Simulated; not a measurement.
# Ho3Ag3Ge3, r2SCAN: a self-consistent calculation at fixed positions

Program: an electronic-structure code (development build), plane waves with its own PAW datasets. The cell is a slab in vacuum. It was generated, and needn't be a real material.

## Input

Lengths are in Å, energies in eV and positions fractional. Keys for the starting density, mixing and convergence are left out.

```yaml
crystal:
  lattice:
    - [7.172811, 0.0, 0.0]
    - [-0.253464, 4.320783, 0.0]
    - [0.0, 0.0, 15.248564]
  atoms:
    - { symbol: Ho, position: [0.283926, 0.99117, 0.177407] }
    - { symbol: Ho, position: [0.970465, 0.991475, 0.03528] }
    - { symbol: Ho, position: [0.946085, 0.941411, 0.378065] }
    - { symbol: Ag, position: [0.233015, 0.485567, 0.34132] }
    - { symbol: Ag, position: [0.244699, 0.454331, 0.062895] }
    - { symbol: Ag, position: [0.752529, 0.980397, 0.187203] }
    - { symbol: Ge, position: [0.999394, 0.487871, 0.199222] }
    - { symbol: Ge, position: [0.59158, 0.504632, 0.308503] }
    - { symbol: Ge, position: [0.639051, 0.450932, 0.108769] }
kpoints:
  mp_grid: { grid: [3, 4, 1], shift: [0.0, 0.5, 0.0] }
magnetization:
  spin_polarized: false
scf:
  occupations: { method: gaussian, width: 0.0943 }
  lower_state_search: standard
hamiltonian:
  pseudopotentials: { kind: paw }
  xc: r2scan
basis:
  ecutwfc: 500
```

## Result

- Free energy: -69701.8797 eV per cell, -7744.6533 eV per atom (its zero depends on the PAW datasets)
- Energy extrapolated to zero smearing: -69701.7014 eV per cell
- Valence electrons: 162
- k-points at the start of the run: 6
- Spin: not polarised

Electrons near each atom are the smooth valence density's integral over a sphere (radii in Å: Ho 1.40, Ag 1.40, Ge 1.40). The spheres may overlap, only waves up to 11 Å⁻¹ are summed, and the values aren't ionic charges.

| Atom | Electrons |
|---|---|
| Ho 1 | 18.97 |
| Ho 2 | 18.93 |
| Ho 3 | 18.80 |
| Ag 4 | 18.11 |
| Ag 5 | 18.21 |
| Ag 6 | 18.22 |
| Ge 7 | 12.91 |
| Ge 8 | 12.64 |
| Ge 9 | 12.81 |

Long-wave Fourier components of the smooth valence density, as its integral over the cell times exp(-iG·r), in electrons:

| h k l | d, Å | Re | Im |
|---|---|---|---|
| 0 0 1 | 15.249 | 38.6 | -112 |
| 0 0 2 | 7.624 | -18.6 | -25.1 |
| 1 0 0 | 7.160 | 28.8 | -9.47 |
| 1 0 1 | 6.481 | 0.91 | -15.7 |
| 1 0 -1 | 6.481 | 8.33 | 7.76 |
| 1 0 2 | 5.220 | 15.6 | 0.49 |
| 1 0 -2 | 5.220 | 12.4 | -12.5 |
| 0 0 3 | 5.083 | 10.9 | -30.3 |
| 0 1 0 | 4.321 | -0.83 | -0.28 |
| 0 1 1 | 4.157 | 6.12 | -4.57 |
| 0 1 -1 | 4.157 | 3.58 | -12.4 |
| 1 0 3 | 4.145 | 5.22 | -25.6 |
| 1 0 -3 | 4.145 | 21.3 | 2.37 |
| 0 0 4 | 3.812 | -25.5 | -11.8 |

This state isn't known to be the ground state.
